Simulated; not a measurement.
# SmAu2Sb, r2SCAN: a self-consistent calculation at fixed positions

Program: an electronic-structure code (development build), plane waves with its own PAW datasets. The cell is a known structure type with other elements put in, then strained and with its atoms displaced. It was generated, and needn't be a real material.

## Input

Lengths are in Å, energies in eV and positions fractional. Keys for the starting density, mixing and convergence are left out.

```yaml
crystal:
  lattice:
    - [-0.077405, 3.356701, 3.416186]
    - [3.721869, -0.227106, 3.565887]
    - [3.396004, 3.180537, 0.098759]
  atoms:
    - { symbol: Sm, position: [0.992668, 0.046213, 0.946182] }
    - { symbol: Au, position: [0.259906, 0.211548, 0.272876] }
    - { symbol: Au, position: [0.809631, 0.736185, 0.709443] }
    - { symbol: Sb, position: [0.505911, 0.503313, 0.490473] }
kpoints:
  mp_grid: { grid: [5, 4, 5], shift: [0.0, 0.5, 0.5] }
magnetization:
  spin_polarized: false
scf:
  occupations: { method: fermi_dirac }
  lower_state_search: standard
hamiltonian:
  pseudopotentials: { kind: paw }
  xc: r2scan
basis:
  ecutwfc: 500
```

## Result

- Free energy: -41081.1033 eV per cell, -10270.2758 eV per atom (its zero depends on the PAW datasets)
- Energy extrapolated to zero smearing: -41081.0380 eV per cell
- Valence electrons: 69
- k-points at the start of the run: 50
- Spin: not polarised

Electrons near each atom are the smooth valence density's integral over a sphere (radii in Å: Sm 1.40, Au 1.40, Sb 1.40). The spheres may overlap, only waves up to 11 Å⁻¹ are summed, and the values aren't ionic charges.

| Atom | Electrons |
|---|---|
| Sm 1 | 13.92 |
| Au 2 | 18.06 |
| Au 3 | 18.00 |
| Sb 4 | 13.13 |

Long-wave Fourier components of the smooth valence density, as its integral over the cell times exp(-iG·r), in electrons:

| h k l | d, Å | Re | Im |
|---|---|---|---|
| 0 1 0 | 4.269 | 1.98 | -2.68 |
| 1 0 0 | 4.039 | 4.50 | -0.03 |
| 1 1 1 | 3.917 | -0.94 | 0.99 |
| 0 0 1 | 3.778 | -6.08 | 2.57 |
| 0 1 1 | 3.573 | -5.83 | -4.94 |
| 1 1 0 | 3.435 | -6.12 | -1.57 |
| 1 0 1 | 3.365 | -6.85 | 8.04 |
| 1 -1 0 | 2.603 | 33.7 | -5.28 |
| 1 2 1 | 2.567 | 34.5 | 1.71 |
| 0 1 -1 | 2.415 | 30.5 | -2.58 |
| 1 0 -1 | 2.395 | 30.2 | -7.28 |
| 2 1 1 | 2.393 | 31.4 | -3.23 |
| 1 1 2 | 2.321 | 30.1 | 4.07 |
| 0 2 1 | 2.257 | 0.02 | -1.34 |

This state isn't known to be the ground state.
